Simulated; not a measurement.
# Yb4P2Hg10, PBE: a self-consistent calculation at fixed positions

Program: an electronic-structure code (development build), plane waves with its own PAW datasets. The cell is a slab in vacuum. It was generated, and needn't be a real material.

## Input

Lengths are in Å, energies in eV and positions fractional. Keys for the starting density, mixing and convergence are left out.

```yaml
crystal:
  lattice:
    - [10.01958, 0.0, 0.0]
    - [2.6519, -6.917206, 0.0]
    - [0.0, 0.0, 19.269081]
  atoms:
    - { symbol: Yb, position: [0.173587, 0.427037, 0.200212] }
    - { symbol: Yb, position: [0.680322, 0.954038, 0.204455] }
    - { symbol: Yb, position: [0.033752, 0.472614, 0.024576] }
    - { symbol: Yb, position: [0.676018, 0.442217, 0.218727] }
    - { symbol: P, position: [0.058785, 0.963349, 0.337899] }
    - { symbol: P, position: [0.27944, 0.902336, 0.060011] }
    - { symbol: Hg, position: [0.510803, 0.741893, 0.1308] }
    - { symbol: Hg, position: [0.155433, 0.715741, 0.307583] }
    - { symbol: Hg, position: [0.633546, 0.704324, 0.318911] }
    - { symbol: Hg, position: [0.158406, 0.232723, 0.306285] }
    - { symbol: Hg, position: [0.854385, 0.077419, 0.272765] }
    - { symbol: Hg, position: [0.208087, 0.663826, 0.094743] }
    - { symbol: Hg, position: [0.673783, 0.21222, 0.082227] }
    - { symbol: Hg, position: [0.202482, 0.155522, 0.100975] }
    - { symbol: Hg, position: [0.460235, 0.297627, 0.235246] }
    - { symbol: Hg, position: [0.885153, 0.558406, 0.162056] }
kpoints:
  mp_grid: { grid: [2, 3, 1], shift: [0.5, 0.0, 0.0] }
magnetization:
  spin_polarized: false
scf:
  occupations: { method: fermi_dirac }
  lower_state_search: "off"
hamiltonian:
  pseudopotentials: { kind: paw }
  xc: pbe
basis:
  ecutwfc: 420
```

## Result

- Free energy: -194813.2456 eV per cell, -12175.8278 eV per atom (its zero depends on the PAW datasets)
- Energy extrapolated to zero smearing: -194813.0093 eV per cell
- Valence electrons: 306
- k-points at the start of the run: 3
- Spin: not polarised

Electrons near each atom are the smooth valence density's integral over a sphere (radii in Å: Yb 1.40, P 1.39, Hg 1.40). The spheres may overlap, only waves up to 11 Å⁻¹ are summed, and the values aren't ionic charges.

| Atom | Electrons |
|---|---|
| Yb 1 | 22.39 |
| Yb 2 | 22.21 |
| Yb 3 | 22.07 |
| Yb 4 | 22.27 |
| P 5 | 6.28 |
| P 6 | 5.84 |
| Hg 7 | 18.63 |
| Hg 8 | 19.14 |
| Hg 9 | 18.58 |
| Hg 10 | 18.65 |
| Hg 11 | 18.85 |
| Hg 12 | 18.82 |
| Hg 13 | 18.51 |
| Hg 14 | 19.20 |
| Hg 15 | 18.69 |
| Hg 16 | 18.70 |

Long-wave Fourier components of the smooth valence density, as its integral over the cell times exp(-iG·r), in electrons:

| h k l | d, Å | Re | Im |
|---|---|---|---|
| 0 0 1 | 19.269 | 94.1 | -236 |
| 0 0 2 | 9.634 | -101 | -87.5 |
| 1 0 0 | 9.356 | 14.8 | -3.21 |
| 1 0 1 | 8.416 | 16.5 | -8.27 |
| 1 0 -1 | 8.416 | -1.48 | -10.6 |
| 0 1 0 | 6.917 | -42.3 | -12.9 |
| 1 1 0 | 6.858 | -28.0 | 9.33 |
| 1 0 2 | 6.712 | 21.9 | -16.0 |
| 1 0 -2 | 6.712 | 18.6 | -43.7 |
| 0 1 1 | 6.510 | -39.4 | 14.3 |
| 0 1 -1 | 6.510 | -19.2 | -36.3 |
| 1 1 1 | 6.461 | -11.1 | 18.5 |
| 1 1 -1 | 6.461 | -33.0 | -10.9 |
| 0 0 3 | 6.423 | -10.9 | 21.3 |

This state isn't known to be the ground state.
